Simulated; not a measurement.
# B2Fe2Na, a composed functional: a self-consistent calculation at fixed positions

Program: an electronic-structure code (development build), plane waves with its own PAW datasets. The cell is a known structure type with other elements put in, at an estimated volume. It was generated, and needn't be a real material.

## Input

Lengths are in Å, energies in eV and positions fractional. Keys for the starting density, mixing and convergence are left out.

```yaml
crystal:
  lattice:
    - [0.0, 3.464065, 0.0]
    - [3.464065, 0.0, 0.0]
    - [1.732033, 1.732033, -4.625488]
  atoms:
    - { symbol: B, position: [0.378, 0.378, 0.244] }
    - { symbol: B, position: [0.622, 0.622, 0.756] }
    - { symbol: Fe, position: [0.75, 0.25, 0.5] }
    - { symbol: Fe, position: [0.25, 0.75, 0.5] }
    - { symbol: Na, position: [0.0, 0.0, 0.0] }
kpoints:
  mp_grid: { grid: [3, 3, 2], shift: [0, 0, 0] }
magnetization:
  spin_polarized: false
scf:
  occupations: { method: fermi_dirac }
hamiltonian:
  pseudopotentials: { kind: paw }
  xc:
    exchange: pbe
    correlation: pbe
    exx: { coeff: 0.21, omega: 0.258 }
basis:
  ecutwfc: 420
```

## Result

The hybrid ran on the mesh above. Its free energy and density were then corrected to a 6×6×4 mesh, by adding the change that a PBE run showed between the two meshes.

- Free energy: -10752.7693 eV per cell, -2150.5539 eV per atom (its zero depends on the PAW datasets)
- Valence electrons: 47
- k-points at the start of the run: 8
- Spin: not polarised

Electrons near each atom are the smooth valence density's integral over a sphere (radii in Å: B 1.15, Fe 1.40, Na 1.40). The spheres may overlap, only waves up to 11 Å⁻¹ are summed, and the values aren't ionic charges.

| Atom | Electrons |
|---|---|
| B 1 | 2.82 |
| B 2 | 2.82 |
| Fe 3 | 16.34 |
| Fe 4 | 16.34 |
| Na 5 | 8.60 |

Long-wave Fourier components of the smooth valence density, as its integral over the cell times exp(-iG·r), in electrons:

| h k l | d, Å | Re | Im |
|---|---|---|---|
| 0 0 1 | 4.625 | -19.5 | 0.00 |
| 0 1 1 | 3.244 | 4.73 | 0.00 |
| 1 0 0 | 3.244 | 4.71 | 0.00 |
| 1 0 1 | 3.244 | 4.73 | 0.00 |
| 0 1 0 | 3.244 | 4.71 | 0.00 |
| 1 1 1 | 2.450 | -12.2 | 0.00 |
| 1 -1 0 | 2.450 | -12.2 | 0.00 |
| 0 0 2 | 2.313 | 23.3 | 0.00 |
| 0 1 2 | 2.303 | 6.96 | 0.00 |
| 0 1 -1 | 2.303 | 6.96 | 0.00 |
| 1 0 2 | 2.303 | 6.96 | 0.00 |
| 1 0 -1 | 2.303 | 6.96 | 0.00 |
| 1 1 2 | 2.165 | 23.7 | 0.00 |
| 1 -1 -1 | 2.165 | 23.6 | 0.00 |

A later search on this cell and these settings reached a state 19 meV per atom lower, so the state above isn't the ground state.
